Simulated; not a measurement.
# In4Ba, r2SCAN: a self-consistent calculation at fixed positions

Program: an electronic-structure code (development build), plane waves with its own PAW datasets. The cell is a known structure type with other elements put in, at an estimated volume, with no exact symmetry. It was generated, and needn't be a real material.

## Input

Lengths are in Å, energies in eV and positions fractional. Keys for the starting density, mixing and convergence are left out.

```yaml
crystal:
  lattice:
    - [-0.05538849, 5.15505177, 0.1855536]
    - [5.06352869, -0.05538849, 0.15413102]
    - [2.32137824, 2.3298938, -5.83156028]
  atoms:
    - { symbol: In, position: [0.790287, 0.266315, 0.47674] }
    - { symbol: In, position: [0.282576, 0.691997, 0.48775] }
    - { symbol: In, position: [0.398451, 0.398143, 0.200806] }
    - { symbol: In, position: [0.586941, 0.612206, 0.756135] }
    - { symbol: Ba, position: [0.984375, 0.994929, 0.014647] }
kpoints:
  mp_grid: { grid: [4, 4, 3], shift: [0.5, 0.0, 0.0] }
magnetization:
  spin_polarized: false
scf:
  occupations: { method: methfessel_paxton, width: 0.021 }
  lower_state_search: "off"
hamiltonian:
  pseudopotentials: { kind: paw }
  xc: r2scan
basis:
  ecutwfc: 500
```

## Result

- Free energy: -28413.6323 eV per cell, -5682.7265 eV per atom (its zero depends on the PAW datasets)
- Energy extrapolated to zero smearing: -28413.6323 eV per cell
- Valence electrons: 62
- k-points at the start of the run: 24
- Spin: not polarised

Electrons near each atom are the smooth valence density's integral over a sphere (radii in Å: In 1.40, Ba 1.40). The spheres may overlap, only waves up to 11 Å⁻¹ are summed, and the values aren't ionic charges.

| Atom | Electrons |
|---|---|
| In 1 | 11.43 |
| In 2 | 11.50 |
| In 3 | 11.57 |
| In 4 | 11.57 |
| Ba 5 | 7.33 |

Long-wave Fourier components of the smooth valence density, as its integral over the cell times exp(-iG·r), in electrons:

| h k l | d, Å | Re | Im |
|---|---|---|---|
| 0 0 1 | 5.981 | -11.0 | -2.63 |
| 1 0 0 | 4.857 | -10.5 | -0.26 |
| 0 1 0 | 4.764 | -14.6 | 0.09 |
| 1 0 1 | 4.604 | -7.65 | -2.52 |
| 0 1 1 | 4.556 | -5.33 | -0.96 |
| 1 -1 0 | 3.651 | 5.89 | 7.77 |
| 1 1 1 | 3.561 | 4.39 | 2.48 |
| 1 0 -1 | 3.270 | 9.57 | 0.47 |
| 0 1 -1 | 3.230 | 15.7 | -0.72 |
| 1 1 0 | 3.196 | 24.0 | -0.96 |
| 1 -1 -1 | 3.127 | 21.3 | -6.65 |
| 1 -1 1 | 3.106 | 19.7 | -3.50 |
| 1 0 2 | 3.045 | 11.4 | 2.55 |
| 0 1 2 | 3.040 | 8.89 | 0.50 |

This state isn't known to be the ground state.
